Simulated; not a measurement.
# Yb4Au6P4, r2SCAN: a self-consistent calculation at fixed positions

Program: an electronic-structure code (development build), plane waves with its own PAW datasets. The cell is a slab in vacuum. It was generated, and needn't be a real material.

## Input

Lengths are in Å, energies in eV and positions fractional. Keys for the starting density, mixing and convergence are left out.

```yaml
crystal:
  lattice:
    - [15.014431, 0.0, 0.0]
    - [0.728315, -4.44878, 0.0]
    - [0.0, 0.0, 20.72805331]
  atoms:
    - { symbol: Yb, position: [0.258063, 0.335576, 0.50462002] }
    - { symbol: Yb, position: [0.714717, 0.10141, 0.53246999] }
    - { symbol: Yb, position: [0.481028, 0.217225, 0.51749698] }
    - { symbol: Yb, position: [0.001016, 0.943174, 0.42673476] }
    - { symbol: Au, position: [0.18715, 0.854127, 0.43490486] }
    - { symbol: Au, position: [0.806413, 0.03784, 0.41007228] }
    - { symbol: Au, position: [0.602423, 0.655821, 0.46388513] }
    - { symbol: Au, position: [0.369321, 0.767392, 0.57500426] }
    - { symbol: Au, position: [0.053406, 0.441888, 0.49128696] }
    - { symbol: Au, position: [0.912873, 0.989893, 0.54567436] }
    - { symbol: P, position: [0.372698, 0.761403, 0.44804375] }
    - { symbol: P, position: [0.597811, 0.671863, 0.58992772] }
    - { symbol: P, position: [0.864002, 0.51789, 0.47869699] }
    - { symbol: P, position: [0.105273, 0.904273, 0.55676333] }
kpoints:
  mp_grid: { grid: [2, 4, 1], shift: [0.0, 0.0, 0.0] }
magnetization:
  spin_polarized: false
scf:
  occupations: { method: cold, width: 0.0209 }
  lower_state_search: standard
hamiltonian:
  pseudopotentials: { kind: paw }
  xc: r2scan
efield:
  axis: 3
  dipole_correction: true
  amplitude: 0.122
basis:
  ecutwfc: 500
```

## Result

- Free energy: -137240.1372 eV per cell, -9802.8669 eV per atom (its zero depends on the PAW datasets)
- Energy extrapolated to zero smearing: -137240.1363 eV per cell
- Valence electrons: 230
- k-points at the start of the run: 6
- Spin: not polarised

Electrons near each atom are the smooth valence density's integral over a sphere (radii in Å: Yb 1.40, Au 1.40, P 1.39). The spheres may overlap, only waves up to 11 Å⁻¹ are summed, and the values aren't ionic charges.

| Atom | Electrons |
|---|---|
| Yb 1 | 22.02 |
| Yb 2 | 21.97 |
| Yb 3 | 21.98 |
| Yb 4 | 22.20 |
| Au 5 | 17.87 |
| Au 6 | 17.79 |
| Au 7 | 17.79 |
| Au 8 | 17.80 |
| Au 9 | 17.92 |
| Au 10 | 17.82 |
| P 11 | 4.24 |
| P 12 | 4.18 |
| P 13 | 4.18 |
| P 14 | 4.15 |

Long-wave Fourier components of the smooth valence density, as its integral over the cell times exp(-iG·r), in electrons:

| h k l | d, Å | Re | Im |
|---|---|---|---|
| 0 0 1 | 20.728 | -215 | -9.30 |
| 1 0 0 | 14.817 | 12.9 | -2.13 |
| 1 0 1 | 12.054 | -7.34 | -15.9 |
| 1 0 -1 | 12.054 | -13.9 | 22.1 |
| 0 0 2 | 10.364 | 174 | 14.8 |
| 1 0 2 | 8.493 | 0.45 | 26.9 |
| 1 0 -2 | 8.493 | 8.66 | -37.9 |
| 2 0 0 | 7.409 | 3.05 | 2.26 |
| 2 0 1 | 6.976 | -12.2 | 0.90 |
| 2 0 -1 | 6.976 | 5.13 | -1.39 |
| 0 0 3 | 6.909 | -120 | -14.3 |
| 1 0 3 | 6.262 | 4.98 | -28.6 |
| 1 0 -3 | 6.262 | 2.71 | 44.6 |
| 2 0 2 | 6.027 | 21.5 | -5.80 |

This state isn't known to be the ground state.
